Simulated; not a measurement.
# Fe4Sb4S4, r2SCAN: a self-consistent calculation at fixed positions

Program: an electronic-structure code (development build), plane waves with its own PAW datasets. The cell is strained, with displaced atoms. It was generated, and needn't be a real material.

## Input

Lengths are in Å, energies in eV and positions fractional. Keys for the starting density, mixing and convergence are left out.

```yaml
crystal:
  lattice:
    - [5.951502, -0.010218, 0.094621]
    - [-0.010065, 5.927322, -0.018906]
    - [2.329637, -0.021628, 5.583617]
  atoms:
    - { symbol: Fe, position: [0.716673, 0.996144, 0.332354] }
    - { symbol: Fe, position: [0.28596, 0.535652, 0.185594] }
    - { symbol: Fe, position: [0.352325, 0.990696, 0.668067] }
    - { symbol: Fe, position: [0.691504, 0.486652, 0.811822] }
    - { symbol: Sb, position: [0.186681, 0.096301, 0.104227] }
    - { symbol: Sb, position: [0.843964, 0.629591, 0.41197] }
    - { symbol: Sb, position: [0.833411, 0.857365, 0.887661] }
    - { symbol: Sb, position: [0.165621, 0.324109, 0.614065] }
    - { symbol: S, position: [0.62245, 0.182554, 0.683322] }
    - { symbol: S, position: [0.406488, 0.625596, 0.833376] }
    - { symbol: S, position: [0.342104, 0.849236, 0.33314] }
    - { symbol: S, position: [0.660729, 0.365452, 0.140746] }
kpoints:
  mp_grid: { grid: [4, 3, 3], shift: [0.0, 0.0, 0.0] }
magnetization:
  spin_polarized: false
scf:
  occupations: { method: tetrahedron }
  lower_state_search: "off"
hamiltonian:
  pseudopotentials: { kind: paw }
  xc: r2scan
basis:
  ecutwfc: 500
```

## Result

- Free energy: -47561.3236 eV per cell, -3963.4436 eV per atom (its zero depends on the PAW datasets)
- Valence electrons: 148
- k-points at the start of the run: 19
- Spin: not polarised

Electrons near each atom are the smooth valence density's integral over a sphere (radii in Å: Fe 1.40, Sb 1.40, S 1.32). The spheres may overlap, only waves up to 11 Å⁻¹ are summed, and the values aren't ionic charges.

| Atom | Electrons |
|---|---|
| Fe 1 | 16.19 |
| Fe 2 | 16.54 |
| Fe 3 | 16.73 |
| Fe 4 | 17.53 |
| Sb 5 | 13.23 |
| Sb 6 | 13.33 |
| Sb 7 | 13.13 |
| Sb 8 | 13.16 |
| S 9 | 5.91 |
| S 10 | 6.21 |
| S 11 | 5.68 |
| S 12 | 5.53 |

Long-wave Fourier components of the smooth valence density, as its integral over the cell times exp(-iG·r), in electrons:

| h k l | d, Å | Re | Im |
|---|---|---|---|
| 0 1 0 | 5.927 | 2.54 | 3.16 |
| 0 0 1 | 5.546 | -2.65 | 2.82 |
| 1 0 0 | 5.456 | -7.85 | 1.57 |
| 1 0 1 | 5.020 | -5.80 | -8.77 |
| 0 1 -1 | 4.062 | -11.4 | 3.25 |
| 0 1 1 | 4.037 | 0.41 | 0.23 |
| 1 -1 0 | 4.016 | 13.4 | -3.69 |
| 1 1 0 | 4.013 | -16.5 | -2.42 |
| 1 -1 1 | 3.842 | 41.0 | 1.37 |
| 1 1 1 | 3.819 | 47.3 | -5.73 |
| 1 0 -1 | 3.288 | 4.30 | 4.48 |
| 1 0 2 | 3.004 | -39.0 | 4.10 |
| 0 2 0 | 2.964 | 37.1 | -2.17 |
| 2 0 1 | 2.961 | -3.19 | 5.42 |

This state isn't known to be the ground state.
